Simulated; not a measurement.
# O2TmRb, PBE: a self-consistent calculation at fixed positions

Program: an electronic-structure code (development build), plane waves with its own PAW datasets. The cell is strained, with displaced atoms. It was generated, and needn't be a real material.

## Input

Lengths are in Å, energies in eV and positions fractional. Keys for the starting density, mixing and convergence are left out.

```yaml
crystal:
  lattice:
    - [1.696737, 2.941973, -0.00875]
    - [-1.7059, 2.947264, 0.007338]
    - [-0.02719, -1.964612, 6.394049]
  atoms:
    - { symbol: O, position: [0.256608, 0.189626, 0.679517] }
    - { symbol: O, position: [0.735369, 0.761851, 0.337801] }
    - { symbol: Tm, position: [0.50627, 0.488016, 0.53482], spin: 2, spin_axis: [1.0, 0.0, 0.0] }
    - { symbol: Rb, position: [0.941043, 0.023748, 0.996956] }
kpoints:
  mp_grid: { grid: [6, 6, 3], shift: [0.0, 0.0, 0.5] }
magnetization:
  noncollinear: true
  spin_orbit: false
  spin_spiral: { q: [0.0, 0.0, 0.0] }
scf:
  occupations: { method: fermi_dirac, width: 0.1052 }
hamiltonian:
  pseudopotentials: { kind: paw }
  xc: pbe
basis:
  ecutwfc: 420
```

## Result

- Free energy: -17318.1167 eV per cell, -4329.5292 eV per atom (its zero depends on the PAW datasets)
- Energy extrapolated to zero smearing: -17318.0392 eV per cell
- Valence electrons: 44
- k-points at the start of the run: 56
- Spin: spinor wavefunctions

Electrons near each atom are the smooth valence density's integral over a sphere (radii in Å: O 0.95, Tm 1.40, Rb 1.40). The spheres may overlap, only waves up to 11 Å⁻¹ are summed, and the values aren't ionic charges. The spin moments are the program's own, under a smooth weight round each atom that overlaps its neighbours', so an atom can show some of a neighbour's spin and they needn't add up to the total. Each is in the spiral's frame at its atom.

| Atom | Electrons | Spin moment (x, y, z), μB |
|---|---|---|
| O 1 | 5.77 | 0.12, 0.00, 0.00 |
| O 2 | 5.63 | 0.13, 0.00, 0.00 |
| Tm 3 | 21.13 | 1.79, 0.00, 0.00 |
| Rb 4 | 7.54 | 0.00, 0.00, 0.00 |

Long-wave Fourier components of the smooth valence density, as the integral over the cell of the density times exp(-iG·r), in electrons:

| h k l | d, Å | Re | Im |
|---|---|---|---|
| 0 0 1 | 6.393 | -18.4 | 4.85 |
| 0 0 2 | 3.197 | 14.0 | -6.16 |
| 0 1 0 | 2.919 | -9.36 | -1.47 |
| 1 1 -1 | 2.911 | -8.04 | -2.36 |
| 1 0 0 | 2.905 | -12.2 | 2.02 |
| 1 0 -1 | 2.820 | 11.1 | 3.43 |
| 1 1 0 | 2.814 | 10.3 | -0.15 |
| 0 1 -1 | 2.813 | 9.93 | 2.00 |
| 0 1 1 | 2.522 | 23.1 | -1.82 |
| 1 1 -2 | 2.510 | 20.7 | 8.46 |
| 1 0 1 | 2.498 | 23.6 | -2.58 |
| 1 0 -2 | 2.344 | -3.25 | -3.39 |
| 1 1 1 | 2.335 | -5.92 | 3.60 |
| 0 1 -2 | 2.330 | -3.94 | -5.68 |

This state isn't known to be the ground state. An open f shell has many self-consistent states, and a run often ends in a higher one.
